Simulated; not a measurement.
# Co2B2Y, LDA: a self-consistent calculation at fixed positions

Program: an electronic-structure code (development build), plane waves with its own PAW datasets. The cell matches entry 1511008 of the Crystallography Open Database, at 1.034 times its volume per atom.

## Input

Lengths are in Å, energies in eV and positions fractional. Keys for the starting density, mixing and convergence are left out.

```yaml
crystal:
  lattice:
    - [-1.8013437, 1.8013437, 4.71696232]
    - [1.8013437, -1.8013437, 4.71696232]
    - [1.8013437, 1.8013437, -4.71696232]
  atoms:
    - { symbol: Co, position: [0.75, 0.25, 0.5] }
    - { symbol: Co, position: [0.25, 0.75, 0.5] }
    - { symbol: B, position: [0.378, 0.378, 0.0] }
    - { symbol: B, position: [0.622, 0.622, 0.0] }
    - { symbol: "Y", position: [0.0, 0.0, 0.0] }
kpoints:
  mp_grid: { grid: [5, 5, 7], shift: [0.5, 0.5, 0.5] }
magnetization:
  spin_polarized: false
scf:
  occupations: { method: fermi_dirac, width: 0.1086 }
  lower_state_search: "off"
hamiltonian:
  pseudopotentials: { kind: paw }
  xc: lda
basis:
  ecutwfc: 420
```

## Result

- Free energy: -14172.9571 eV per cell, -2834.5914 eV per atom (its zero depends on the PAW datasets)
- Energy extrapolated to zero smearing: -14172.8914 eV per cell
- Valence electrons: 51
- k-points at the start of the run: 54
- Spin: not polarised

Electrons near each atom are the smooth valence density's integral over a sphere (radii in Å: Co 1.39, B 1.15, Y 1.40). The spheres may overlap, only waves up to 11 Å⁻¹ are summed, and the values aren't ionic charges.

| Atom | Electrons |
|---|---|
| Co 1 | 17.11 |
| Co 2 | 17.11 |
| B 3 | 2.75 |
| B 4 | 2.75 |
| Y 5 | 8.96 |

Long-wave Fourier components of the smooth valence density, as its integral over the cell times exp(-iG·r), in electrons:

| h k l | d, Å | Re | Im |
|---|---|---|---|
| 1 1 -1 | 4.717 | -21.9 | 0.00 |
| 0 1 0 | 3.366 | 3.66 | 0.00 |
| 0 1 -1 | 3.366 | 3.66 | 0.00 |
| 1 0 0 | 3.366 | 3.66 | 0.00 |
| 1 0 -1 | 3.366 | 3.66 | 0.00 |
| 0 0 1 | 2.547 | -16.7 | 0.00 |
| 1 -1 0 | 2.547 | -16.7 | 0.00 |
| 1 2 -2 | 2.369 | 4.94 | 0.00 |
| 1 2 -1 | 2.369 | 4.94 | 0.00 |
| 2 1 -2 | 2.369 | 4.94 | 0.00 |
| 2 1 -1 | 2.369 | 4.94 | 0.00 |
| 2 2 -2 | 2.358 | 23.7 | 0.00 |
| 0 2 -1 | 2.241 | 24.4 | 0.00 |
| 1 1 0 | 2.241 | 24.4 | 0.00 |

This state isn't known to be the ground state.
